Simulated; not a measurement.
# F3YMn, r2SCAN: a self-consistent calculation at fixed positions

Program: an electronic-structure code (development build), plane waves with its own PAW datasets. The cell is a known structure type with other elements put in, at an estimated volume. It was generated, and needn't be a real material.

## Input

Lengths are in Å, energies in eV and positions fractional. Keys for the starting density, mixing and convergence are left out.

```yaml
crystal:
  lattice:
    - [3.98003513, 0.0, 0.0]
    - [0.0, 3.98003513, 0.0]
    - [0.0, 0.0, 3.98003513]
  atoms:
    - { symbol: F, position: [0.5, 0.0, 0.0] }
    - { symbol: F, position: [0.0, 0.5, 0.0] }
    - { symbol: F, position: [0.0, 0.0, 0.5] }
    - { symbol: "Y", position: [0.5, 0.5, 0.5] }
    - { symbol: Mn, position: [0.0, 0.0, 0.0] }
kpoints:
  mp_grid: { grid: [5, 5, 5], shift: [0.0, 0.0, 0.0] }
magnetization:
  spin_polarized: false
scf:
  occupations: { method: fermi_dirac }
  lower_state_search: "off"
hamiltonian:
  pseudopotentials: { kind: paw }
  xc: r2scan
basis:
  ecutwfc: 500
```

## Result

- Free energy: -10193.1019 eV per cell, -2038.6204 eV per atom (its zero depends on the PAW datasets)
- Energy extrapolated to zero smearing: -10193.0453 eV per cell
- Valence electrons: 47
- k-points at the start of the run: 10
- Spin: not polarised

Electrons near each atom are the smooth valence density's integral over a sphere (radii in Å: F 0.96, Y 1.40, Mn 1.40). The spheres may overlap, only waves up to 11 Å⁻¹ are summed, and the values aren't ionic charges.

| Atom | Electrons |
|---|---|
| F 1 | 6.78 |
| F 2 | 6.78 |
| F 3 | 6.78 |
| Y 4 | 8.74 |
| Mn 5 | 15.22 |

Long-wave Fourier components of the smooth valence density, as its integral over the cell times exp(-iG·r), in electrons:

| h k l | d, Å | Re | Im |
|---|---|---|---|
| 0 0 1 | 3.980 | 11.3 | 0.00 |
| 0 1 0 | 3.980 | 11.3 | 0.00 |
| 1 0 0 | 3.980 | 11.3 | 0.00 |
| 0 1 1 | 2.814 | 9.69 | 0.00 |
| 0 1 -1 | 2.814 | 9.69 | 0.00 |
| 1 0 1 | 2.814 | 9.69 | 0.00 |
| 1 0 -1 | 2.814 | 9.69 | 0.00 |
| 1 1 0 | 2.814 | 9.69 | 0.00 |
| 1 -1 0 | 2.814 | 9.69 | 0.00 |
| 1 1 1 | 2.298 | -8.61 | 0.00 |
| 1 1 -1 | 2.298 | -8.61 | 0.00 |
| 1 -1 1 | 2.298 | -8.61 | 0.00 |
| 1 -1 -1 | 2.298 | -8.61 | 0.00 |
| 0 0 2 | 1.990 | 22.3 | 0.00 |

This state isn't known to be the ground state.
